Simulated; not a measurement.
# V2Cu4Se8K2, PBE: a self-consistent calculation at fixed positions

Program: an electronic-structure code (development build), plane waves with its own PAW datasets. The cell matches entry 2009345 of the Crystallography Open Database, at 1.032 times its volume per atom.

## Input

Lengths are in Å, energies in eV and positions fractional. Keys for the starting density, mixing and convergence are left out.

```yaml
crystal:
  lattice:
    - [-7.65964545, 0.0, 0.0]
    - [0.0, -9.33863796, 2.8117769]
    - [0.0, 9.33863796, 2.8117769]
  atoms:
    - { symbol: V, position: [0.75, 0.8595, 0.6405] }
    - { symbol: V, position: [0.25, 0.6405, 0.8595] }
    - { symbol: Cu, position: [0.75, 0.35993, 0.14207] }
    - { symbol: Cu, position: [0.25, 0.14207, 0.35993] }
    - { symbol: Cu, position: [0.5, 0.72943, 0.72943] }
    - { symbol: Cu, position: [0.0, 0.72943, 0.72943] }
    - { symbol: Se, position: [0.75, 0.99906, 0.9894] }
    - { symbol: Se, position: [0.25, 0.9894, 0.99906] }
    - { symbol: Se, position: [0.49807, 0.62325, 0.39967] }
    - { symbol: Se, position: [0.50193, 0.39967, 0.62325] }
    - { symbol: Se, position: [0.00193, 0.62325, 0.39967] }
    - { symbol: Se, position: [0.99807, 0.39967, 0.62325] }
    - { symbol: Se, position: [0.75, 0.19442, 0.77278] }
    - { symbol: Se, position: [0.25, 0.77278, 0.19442] }
    - { symbol: K, position: [0.75, 0.80635, 0.17465] }
    - { symbol: K, position: [0.25, 0.17465, 0.80635] }
kpoints:
  mp_grid: { grid: [3, 4, 4], shift: [0.0, 0.0, 0.0] }
magnetization:
  spin_polarized: true
scf:
  occupations: { method: cold, width: 0.0348 }
hamiltonian:
  pseudopotentials: { kind: paw }
  xc: pbe
total_charge: -1
basis:
  ecutwfc: 420
```

## Result

- Free energy: -79157.0438 eV per cell, -4947.3152 eV per atom (its zero depends on the PAW datasets)
- Energy extrapolated to zero smearing: -79157.0437 eV per cell
- Valence electrons: 249
- k-points at the start of the run: 14
- Spin: collinear

Electrons near each atom are the smooth valence density's integral over a sphere (radii in Å: V 1.40, Cu 1.40, Se 1.40, K 1.40). The spheres may overlap, only waves up to 11 Å⁻¹ are summed, and the values aren't ionic charges. The spin moments are the program's own, from other spheres that don't overlap.

| Atom | Electrons | Spin moment, μB |
|---|---|---|
| V 1 | 12.48 | -0.50 |
| V 2 | 12.48 | -0.50 |
| Cu 3 | 18.70 | 0.01 |
| Cu 4 | 18.70 | 0.01 |
| Cu 5 | 18.70 | 0.01 |
| Cu 6 | 18.70 | 0.01 |
| Se 7 | 15.18 | 0.01 |
| Se 8 | 15.18 | 0.01 |
| Se 9 | 15.14 | 0.01 |
| Se 10 | 15.14 | 0.01 |
| Se 11 | 15.14 | 0.01 |
| Se 12 | 15.14 | 0.01 |
| Se 13 | 15.14 | 0.01 |
| Se 14 | 15.14 | 0.01 |
| K 15 | 7.80 | 0.00 |
| K 16 | 7.80 | 0.00 |

Long-wave Fourier components of the smooth valence density, as its integral over the cell times exp(-iG·r), in electrons:

| h k l | d, Å | Re | Im |
|---|---|---|---|
| 0 1 -1 | 9.339 | 51.4 | 0.00 |
| 1 1 -1 | 5.922 | 60.5 | 0.00 |
| 1 -1 1 | 5.922 | -60.5 | 0.00 |
| 0 0 1 | 5.385 | -6.89 | 29.7 |
| 0 1 0 | 5.385 | -6.89 | 29.7 |
| 0 2 -2 | 4.669 | -27.1 | 0.00 |
| 1 0 1 | 4.405 | -14.7 | 5.98 |
| 1 0 -1 | 4.405 | 14.7 | 5.98 |
| 1 1 0 | 4.405 | 14.7 | -5.98 |
| 1 -1 0 | 4.405 | -14.7 | -5.98 |
| 0 1 -2 | 4.173 | 18.6 | -34.5 |
| 0 2 -1 | 4.173 | 18.6 | 34.5 |
| 1 2 -2 | 3.987 | 14.1 | 0.00 |
| 1 -2 2 | 3.987 | -14.1 | 0.00 |

This state isn't known to be the ground state.
